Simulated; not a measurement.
# I4Tl2Ag2Be, r2SCAN: a self-consistent calculation at fixed positions

Program: an electronic-structure code (development build), plane waves with its own PAW datasets. The cell is a crystal's, with a point defect. It was generated, and needn't be a real material.

## Input

Lengths are in Å, energies in eV and positions fractional. Keys for the starting density, mixing and convergence are left out.

```yaml
crystal:
  lattice:
    - [-4.15171, 4.27128, 4.109746]
    - [4.168294, -3.944812, 3.772352]
    - [4.225852, 4.018953, -3.754296]
  atoms:
    - { symbol: I, position: [0.68982, 0.202142, 0.876426] }
    - { symbol: I, position: [0.169985, 0.276727, 0.461782] }
    - { symbol: I, position: [0.288739, 0.797131, 0.119883] }
    - { symbol: I, position: [0.837109, 0.702896, 0.539557] }
    - { symbol: Tl, position: [0.254441, 0.271423, 0.01981] }
    - { symbol: Tl, position: [0.738143, 0.758746, 0.008169] }
    - { symbol: Ag, position: [0.251389, 0.750931, 0.504617] }
    - { symbol: Ag, position: [0.77757, 0.256571, 0.49017] }
    - { symbol: Be, position: [0.195537, 0.51034, 0.841457] }
kpoints:
  mp_grid: { grid: [3, 3, 3], shift: [0.0, 0.0, 0.5] }
magnetization:
  spin_polarized: false
scf:
  occupations: { method: methfessel_paxton, width: 0.0307 }
  lower_state_search: "off"
hamiltonian:
  pseudopotentials: { kind: paw }
  xc: r2scan
basis:
  ecutwfc: 500
```

## Result

- Free energy: -68330.3695 eV per cell, -7592.2633 eV per atom (its zero depends on the PAW datasets)
- Energy extrapolated to zero smearing: -68330.3694 eV per cell
- Valence electrons: 134
- k-points at the start of the run: 14
- Spin: not polarised

Electrons near each atom are the smooth valence density's integral over a sphere (radii in Å: I 1.40, Tl 1.40, Ag 1.40, Be 1.31). The spheres may overlap, only waves up to 11 Å⁻¹ are summed, and the values aren't ionic charges.

| Atom | Electrons |
|---|---|
| I 1 | 15.07 |
| I 2 | 15.08 |
| I 3 | 15.24 |
| I 4 | 15.09 |
| Tl 5 | 11.26 |
| Tl 6 | 11.17 |
| Ag 7 | 17.89 |
| Ag 8 | 17.93 |
| Be 9 | 2.09 |

Long-wave Fourier components of the smooth valence density, as its integral over the cell times exp(-iG·r), in electrons:

| h k l | d, Å | Re | Im |
|---|---|---|---|
| 1 0 0 | 5.952 | 7.89 | -2.44 |
| 0 0 1 | 5.942 | -18.8 | -0.79 |
| 1 -1 0 | 5.839 | -20.7 | 2.33 |
| 0 1 0 | 5.746 | -0.99 | -0.36 |
| 1 0 -1 | 5.729 | -0.74 | 0.16 |
| 0 1 -1 | 5.472 | 1.56 | 1.90 |
| 1 -1 -1 | 4.197 | 7.89 | 2.96 |
| 1 -1 1 | 4.134 | 15.7 | -0.97 |
| 1 1 -1 | 3.930 | 2.93 | 6.80 |
| 1 0 1 | 3.479 | -37.4 | -1.28 |
| 0 1 1 | 3.454 | 17.2 | -0.14 |
| 2 -1 0 | 3.433 | 24.1 | -0.44 |
| 2 -1 -1 | 3.406 | -23.2 | -0.40 |
| 1 1 0 | 3.377 | 8.35 | -0.96 |

This state isn't known to be the ground state.
